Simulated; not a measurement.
# RuNaN2, a composed functional: a self-consistent calculation at fixed positions

Program: an electronic-structure code (development build), plane waves with its own PAW datasets. The cell is a known structure type with other elements put in, then strained and with its atoms displaced. It was generated, and needn't be a real material.

## Input

Lengths are in Å, energies in eV and positions fractional. Keys for the starting density, mixing and convergence are left out.

```yaml
crystal:
  lattice:
    - [1.516431, 2.640991, -0.003546]
    - [-1.523279, 2.644945, -0.001112]
    - [-0.002151, -1.766874, 5.545286]
  atoms:
    - { symbol: Ru, position: [0.482062, 0.498652, 0.489684], spin: 2.0 }
    - { symbol: Na, position: [0.048772, 0.015088, 0.005457] }
    - { symbol: "N", position: [0.268638, 0.20983, 0.701067] }
    - { symbol: "N", position: [0.781437, 0.739923, 0.284281] }
kpoints:
  mp_grid: { grid: [7, 7, 3], shift: [0, 0, 0] }
magnetization:
  spin_polarized: true
scf:
  occupations: { method: fermi_dirac, width: 0.0426 }
hamiltonian:
  pseudopotentials: { kind: paw }
  xc:
    exchange: pbe
    correlation: pbe
    exx: { coeff: 0.311, omega: 0.259 }
basis:
  ecutwfc: 420
```

## Result

- Free energy: -8133.2525 eV per cell, -2033.3131 eV per atom (its zero depends on the PAW datasets)
- Energy extrapolated to zero smearing: -8133.2524 eV per cell
- Valence electrons: 35
- k-points at the start of the run: 74
- Spin: collinear
- Total spin moment of the cell: about 3.0 μB

Electrons near each atom are the smooth valence density's integral over a sphere (radii in Å: Ru 1.40, Na 1.40, N 1.02). The spheres may overlap, only waves up to 11 Å⁻¹ are summed, and the values aren't ionic charges. The spin moments are the program's own, from other spheres that don't overlap.

| Atom | Electrons | Spin moment, μB |
|---|---|---|
| Ru 1 | 15.36 | 1.56 |
| Na 2 | 8.60 | 0.01 |
| N 3 | 4.84 | 0.43 |
| N 4 | 4.89 | 0.39 |

Long-wave Fourier components of the smooth valence density, as its integral over the cell times exp(-iG·r), in electrons:

| h k l | d, Å | Re | Im |
|---|---|---|---|
| 0 0 1 | 5.544 | -7.68 | -1.25 |
| 0 0 2 | 2.772 | 9.57 | 0.18 |
| 1 1 -1 | 2.611 | -1.60 | -2.77 |
| 0 1 0 | 2.606 | -1.41 | -0.56 |
| 1 0 0 | 2.599 | -1.92 | -2.84 |
| 1 1 0 | 2.518 | 7.80 | -1.45 |
| 0 1 -1 | 2.514 | 8.38 | -1.47 |
| 1 0 -1 | 2.511 | 8.30 | -0.12 |
| 1 1 -2 | 2.232 | 16.7 | -2.36 |
| 0 1 1 | 2.228 | 16.9 | 0.69 |
| 1 0 1 | 2.222 | 16.6 | -1.25 |
| 1 1 1 | 2.067 | 0.61 | -3.35 |
| 0 1 -2 | 2.066 | 1.19 | 0.70 |
| 1 0 -2 | 2.066 | 1.15 | -1.69 |

This state isn't known to be the ground state.
